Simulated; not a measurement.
# Li3BrO, Hartree-Fock: a self-consistent calculation at fixed positions

Program: an electronic-structure code (development build), plane waves with its own PAW datasets. The cell matches entry 7223666 of the Crystallography Open Database, at 1.042 times its volume per atom.

## Input

Lengths are in Å, energies in eV and positions fractional. Keys for the starting density, mixing and convergence are left out.

```yaml
crystal:
  lattice:
    - [4.112022, 0.0, 0.0]
    - [0.0, 4.112022, 0.0]
    - [0.0, 0.0, 4.112022]
  atoms:
    - { symbol: Li, position: [0.5, 0.0, 0.0] }
    - { symbol: Li, position: [0.0, 0.5, 0.0] }
    - { symbol: Li, position: [0.0, 0.0, 0.5] }
    - { symbol: Br, position: [0.5, 0.5, 0.5] }
    - { symbol: O, position: [0.0, 0.0, 0.0] }
kpoints:
  mp_grid: { grid: [3, 3, 3], shift: [0, 0, 0] }
magnetization:
  spin_polarized: false
scf:
  occupations: { method: fermi_dirac }
hamiltonian:
  pseudopotentials: { kind: paw }
  xc: hf
basis:
  ecutwfc: 420
```

## Result

The hybrid ran on the mesh above. Its free energy and density were then corrected to a 5×5×5 mesh, by adding the change that a PBE run showed between the two meshes.

- Free energy: -3919.1207 eV per cell, -783.8241 eV per atom (its zero depends on the PAW datasets)
- Valence electrons: 22
- k-points at the start of the run: 4
- Spin: not polarised

Electrons near each atom are the smooth valence density's integral over a sphere (radii in Å: Li 1.40, Br 1.40, O 0.95). The spheres may overlap, only waves up to 11 Å⁻¹ are summed, and the values aren't ionic charges.

| Atom | Electrons |
|---|---|
| Li 1 | 2.88 |
| Li 2 | 2.88 |
| Li 3 | 2.88 |
| Br 4 | 6.20 |
| O 5 | 5.74 |

Long-wave Fourier components of the smooth valence density, as its integral over the cell times exp(-iG·r), in electrons:

| h k l | d, Å | Re | Im |
|---|---|---|---|
| 0 0 1 | 4.112 | 3.25 | 0.00 |
| 0 1 0 | 4.112 | 3.25 | 0.00 |
| 1 0 0 | 4.112 | 3.25 | 0.00 |
| 0 1 1 | 2.908 | 5.57 | 0.00 |
| 0 1 -1 | 2.908 | 5.57 | 0.00 |
| 1 0 1 | 2.908 | 5.57 | 0.00 |
| 1 0 -1 | 2.908 | 5.57 | 0.00 |
| 1 1 0 | 2.908 | 5.57 | 0.00 |
| 1 -1 0 | 2.908 | 5.57 | 0.00 |
| 1 1 1 | 2.374 | -2.75 | 0.00 |
| 1 1 -1 | 2.374 | -2.75 | 0.00 |
| 1 -1 1 | 2.374 | -2.75 | 0.00 |
| 1 -1 -1 | 2.374 | -2.75 | 0.00 |
| 0 0 2 | 2.056 | 8.53 | 0.00 |

This state isn't known to be the ground state.
